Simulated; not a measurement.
# CuCrS2, PBE: a self-consistent calculation at fixed positions

Program: an electronic-structure code (development build), plane waves with its own PAW datasets. The cell is strained, with displaced atoms. It was generated, and needn't be a real material.

## Input

Lengths are in Å, energies in eV and positions fractional. Keys for the starting density, mixing and convergence are left out.

```yaml
crystal:
  lattice:
    - [3.515066, -0.072057, 0.016005]
    - [-1.819936, 3.070302, -0.041268]
    - [0.070255, -2.091613, 6.261538]
  atoms:
    - { symbol: Cu, position: [0.156111, 0.275274, 0.457874], spin: 1, spin_axis: [1.0, 0.0, 0.0] }
    - { symbol: Cr, position: [0.964721, 0.943818, 0.997186], spin: 3, spin_axis: [1.0, 0.0, 0.0] }
    - { symbol: S, position: [0.361272, 0.590694, 0.796452] }
    - { symbol: S, position: [0.714022, 0.434232, 0.204618] }
kpoints:
  mp_grid: { grid: [6, 6, 3], shift: [0.0, 0.5, 0.0] }
magnetization:
  noncollinear: true
  spin_orbit: false
  spin_spiral: { q: [0.0, 0.0, 0.5] }
scf:
  occupations: { method: fermi_dirac }
hamiltonian:
  pseudopotentials: { kind: paw }
  xc: pbe
basis:
  ecutwfc: 420
```

## Result

- Free energy: -11808.2240 eV per cell, -2952.0560 eV per atom (its zero depends on the PAW datasets)
- Energy extrapolated to zero smearing: -11808.2156 eV per cell
- Valence electrons: 45
- k-points at the start of the run: 54
- Spin: spinor wavefunctions

Electrons near each atom are the smooth valence density's integral over a sphere (radii in Å: Cu 1.40, Cr 1.40, S 1.32). The spheres may overlap, only waves up to 11 Å⁻¹ are summed, and the values aren't ionic charges. The spin moments are the program's own, under a smooth weight round each atom that overlaps its neighbours', so an atom can show some of a neighbour's spin and they needn't add up to the total. Each is in the spiral's frame at its atom.

| Atom | Electrons | Spin moment (x, y, z), μB |
|---|---|---|
| Cu 1 | 18.51 | 0.00, -0.01, 0.00 |
| Cr 2 | 13.70 | 2.49, 0.01, 0.00 |
| S 3 | 5.69 | 0.08, 0.06, 0.00 |
| S 4 | 5.49 | 0.05, -0.04, 0.00 |

Long-wave Fourier components of the smooth valence density, as the integral over the cell of the density times exp(-iG·r), in electrons:

| h k l | d, Å | Re | Im |
|---|---|---|---|
| 0 0 1 | 6.238 | -1.72 | -4.38 |
| 0 0 2 | 3.119 | 17.7 | 7.83 |
| 1 -1 0 | 3.044 | 20.0 | 8.76 |
| 0 1 -1 | 3.003 | 15.9 | 16.3 |
| 1 -1 1 | 2.955 | -3.33 | -12.5 |
| 1 0 0 | 2.948 | 14.8 | -9.42 |
| 0 1 0 | 2.866 | 2.00 | -10.6 |
| 1 0 -1 | 2.848 | -0.26 | 16.4 |
| 0 1 -2 | 2.570 | 3.22 | -8.03 |
| 1 -1 -1 | 2.559 | -0.07 | -8.04 |
| 1 0 1 | 2.514 | 0.45 | 10.1 |
| 1 -1 2 | 2.407 | 9.98 | 11.9 |
| 1 0 -2 | 2.339 | 8.06 | -11.1 |
| 0 1 1 | 2.331 | 3.77 | 15.7 |

This state isn't known to be the ground state.
